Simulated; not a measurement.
# Se7SLa4Cu4, a composed functional: a self-consistent calculation at fixed positions

Program: an electronic-structure code (development build), plane waves with its own PAW datasets. The cell is a crystal's, with a point defect. It was generated, and needn't be a real material.

## Input

Lengths are in Å, energies in eV and positions fractional. Keys for the starting density, mixing and convergence are left out.

```yaml
crystal:
  lattice:
    - [6.652564, -0.063642, 0.045636]
    - [-0.070811, 7.256511, -0.072869]
    - [-0.879212, -0.059778, 7.045725]
  atoms:
    - { symbol: Se, position: [0.595944, 0.284907, 0.001005] }
    - { symbol: S, position: [0.424347, 0.772192, 0.492688] }
    - { symbol: Se, position: [0.415566, 0.732302, 0.998588] }
    - { symbol: Se, position: [0.591961, 0.219348, 0.500344] }
    - { symbol: La, position: [0.299287, 0.05941, 0.202143] }
    - { symbol: La, position: [0.686838, 0.54873, 0.303843] }
    - { symbol: La, position: [0.693662, 0.948303, 0.812498] }
    - { symbol: La, position: [0.318266, 0.449461, 0.702937] }
    - { symbol: Se, position: [0.084782, 0.389033, 0.289029] }
    - { symbol: Se, position: [0.907255, 0.886284, 0.213594] }
    - { symbol: Se, position: [0.914706, 0.602786, 0.712684] }
    - { symbol: Se, position: [0.09784, 0.110613, 0.780898] }
    - { symbol: Cu, position: [0.079095, 0.65406, 0.052154] }
    - { symbol: Cu, position: [0.934407, 0.148994, 0.450809] }
    - { symbol: Cu, position: [0.930377, 0.336182, 0.963458] }
    - { symbol: Cu, position: [0.071937, 0.846165, 0.552799] }
kpoints:
  mp_grid: { grid: [3, 3, 3], shift: [0.0, 0.5, 0.0] }
magnetization:
  spin_polarized: false
scf:
  occupations: { method: fermi_dirac }
  lower_state_search: "off"
hamiltonian:
  pseudopotentials: { kind: paw }
  xc: { exchange: rpbe, correlation: lyp }
total_charge: 2
basis:
  ecutwfc: 420
```

## Result

- Free energy: -90814.4436 eV per cell, -5675.9027 eV per atom (its zero depends on the PAW datasets)
- Energy extrapolated to zero smearing: -90814.2941 eV per cell
- Valence electrons: 236
- k-points at the start of the run: 14
- Spin: not polarised

Electrons near each atom are the smooth valence density's integral over a sphere (radii in Å: Se 1.40, S 1.32, La 1.40, Cu 1.40). The spheres may overlap, only waves up to 11 Å⁻¹ are summed, and the values aren't ionic charges.

| Atom | Electrons |
|---|---|
| Se 1 | 15.26 |
| S 2 | 5.37 |
| Se 3 | 15.22 |
| Se 4 | 15.21 |
| La 5 | 8.18 |
| La 6 | 8.20 |
| La 7 | 8.18 |
| La 8 | 8.17 |
| Se 9 | 15.20 |
| Se 10 | 15.21 |
| Se 11 | 15.14 |
| Se 12 | 15.20 |
| Cu 13 | 18.57 |
| Cu 14 | 18.64 |
| Cu 15 | 18.67 |
| Cu 16 | 18.52 |

Long-wave Fourier components of the smooth valence density, as its integral over the cell times exp(-iG·r), in electrons:

| h k l | d, Å | Re | Im |
|---|---|---|---|
| 0 1 0 | 7.255 | -0.74 | -10.2 |
| 0 0 1 | 7.051 | 9.63 | -1.50 |
| 1 0 0 | 6.606 | 59.4 | 4.62 |
| 1 0 -1 | 5.130 | -10.0 | -2.69 |
| 0 1 -1 | 5.106 | -25.3 | 7.98 |
| 0 1 1 | 5.007 | -26.3 | 9.54 |
| 1 -1 0 | 4.938 | -18.7 | -5.46 |
| 1 1 0 | 4.833 | 23.5 | 5.84 |
| 1 0 1 | 4.561 | -6.81 | -5.67 |
| 1 -1 -1 | 4.194 | -32.4 | 7.56 |
| 1 1 -1 | 4.184 | -18.5 | -9.25 |
| 1 -1 1 | 3.910 | -19.3 | 8.72 |
| 1 1 1 | 3.814 | -9.17 | -8.20 |
| 0 2 0 | 3.627 | -34.8 | -2.17 |

This state isn't known to be the ground state.
